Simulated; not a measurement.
# Cl4Os, PBE: a self-consistent calculation at fixed positions

Program: an electronic-structure code (development build), plane waves with its own PAW datasets. The cell is a slab in vacuum. It was generated, and needn't be a real material.

## Input

Lengths are in Å, energies in eV and positions fractional. Keys for the starting density, mixing and convergence are left out.

```yaml
crystal:
  lattice:
    - [6.744904, 0.0, 0.0]
    - [-1.568778, 6.316644, 0.0]
    - [0.0, 0.0, 17.52697085]
  atoms:
    - { symbol: Cl, position: [0.147203, 0.877462, 0.48496686] }
    - { symbol: Cl, position: [0.685219, 0.342769, 0.51503314] }
    - { symbol: Os, position: [0.91374, 0.082618, 0.49711231] }
    - { symbol: Cl, position: [0.190163, 0.388886, 0.50236849] }
    - { symbol: Cl, position: [0.606414, 0.823017, 0.49466797] }
kpoints:
  mp_grid: { grid: [3, 3, 1], shift: [0.0, 0.0, 0.0] }
magnetization:
  spin_polarized: false
scf:
  occupations: { method: fermi_dirac }
hamiltonian:
  pseudopotentials: { kind: paw }
  xc: pbe
efield:
  axis: 3
  dipole_correction: true
  amplitude: -0.088
basis:
  ecutwfc: 420
```

## Result

- Free energy: -15701.6464 eV per cell, -3140.3293 eV per atom (its zero depends on the PAW datasets)
- Energy extrapolated to zero smearing: -15701.4653 eV per cell
- Valence electrons: 44
- k-points at the start of the run: 5
- Spin: not polarised

Electrons near each atom are the smooth valence density's integral over a sphere (radii in Å: Cl 1.28, Os 1.40). The spheres may overlap, only waves up to 11 Å⁻¹ are summed, and the values aren't ionic charges.

| Atom | Electrons |
|---|---|
| Cl 1 | 6.12 |
| Cl 2 | 6.05 |
| Os 3 | 14.37 |
| Cl 4 | 6.10 |
| Cl 5 | 6.11 |

Long-wave Fourier components of the smooth valence density, as its integral over the cell times exp(-iG·r), in electrons:

| h k l | d, Å | Re | Im |
|---|---|---|---|
| 0 0 1 | 17.527 | -43.0 | -0.39 |
| 0 0 2 | 8.764 | 40.2 | 0.73 |
| 1 0 0 | 6.546 | 10.6 | 6.07 |
| 0 1 0 | 6.317 | 10.9 | -6.23 |
| 1 0 1 | 6.132 | -11.0 | -6.53 |
| 1 0 -1 | 6.132 | -9.76 | -5.37 |
| 0 1 1 | 5.942 | -9.76 | 5.05 |
| 0 1 -1 | 5.942 | -11.7 | 7.17 |
| 0 0 3 | 5.842 | -36.0 | -1.00 |
| 1 0 2 | 5.245 | 11.0 | 6.71 |
| 1 0 -2 | 5.245 | 8.68 | 4.55 |
| 1 -1 0 | 5.217 | 5.41 | 11.6 |
| 0 1 2 | 5.124 | 8.36 | -3.80 |
| 0 1 -2 | 5.124 | 11.9 | -7.77 |

This state isn't known to be the ground state.
